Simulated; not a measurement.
# Tl2, a composed functional: a self-consistent calculation at fixed positions

Program: an electronic-structure code (development build), plane waves with its own PAW datasets. The cell is a known structure type with other elements put in, then strained and with its atoms displaced. It was generated, and needn't be a real material.

## Input

Lengths are in Å, energies in eV and positions fractional. Keys for the starting density, mixing and convergence are left out.

```yaml
crystal:
  lattice:
    - [-0.028654, 3.094365, 3.250636]
    - [3.220531, -0.092021, 3.314003]
    - [3.141957, 3.079159, -0.013447]
  atoms:
    - { symbol: Tl, position: [0.997372, 0.025394, 0.005433] }
    - { symbol: Tl, position: [0.25598, 0.232977, 0.263229] }
kpoints:
  mp_grid: { grid: [5, 5, 5], shift: [0.5, 0.0, 0.0] }
magnetization:
  spin_polarized: false
scf:
  occupations: { method: fermi_dirac }
  lower_state_search: "off"
hamiltonian:
  pseudopotentials: { kind: paw }
  xc: { exchange: r2scan, correlation: pbe }
basis:
  ecutwfc: 500
```

## Result

- Free energy: -22912.1771 eV per cell, -11456.0885 eV per atom (its zero depends on the PAW datasets)
- Energy extrapolated to zero smearing: -22912.1570 eV per cell
- Valence electrons: 26
- k-points at the start of the run: 63
- Spin: not polarised

Electrons near each atom are the smooth valence density's integral over a sphere (radii in Å: Tl 1.40). The spheres may overlap, only waves up to 11 Å⁻¹ are summed, and the values aren't ionic charges.

| Atom | Electrons |
|---|---|
| Tl 1 | 11.44 |
| Tl 2 | 11.44 |

Long-wave Fourier components of the smooth valence density, as its integral over the cell times exp(-iG·r), in electrons:

| h k l | d, Å | Re | Im |
|---|---|---|---|
| 0 1 0 | 3.790 | 9.32 | -9.82 |
| 1 0 0 | 3.693 | 8.04 | -8.21 |
| 0 0 1 | 3.667 | 7.60 | -8.54 |
| 1 1 1 | 3.645 | 8.23 | 6.79 |
| 1 1 0 | 3.288 | -0.06 | -1.59 |
| 0 1 1 | 3.194 | -0.14 | -1.59 |
| 1 0 1 | 3.131 | 0.05 | 0.74 |
| 1 2 1 | 2.308 | 9.51 | -1.16 |
| 0 1 -1 | 2.295 | 9.61 | 0.31 |
| 1 -1 0 | 2.274 | 9.50 | 0.15 |
| 1 0 -1 | 2.274 | 9.55 | 0.46 |
| 2 1 1 | 2.241 | 9.27 | -0.99 |
| 1 1 2 | 2.199 | 8.94 | -1.39 |
| 1 2 0 | 1.996 | 2.94 | 2.59 |

This state isn't known to be the ground state.
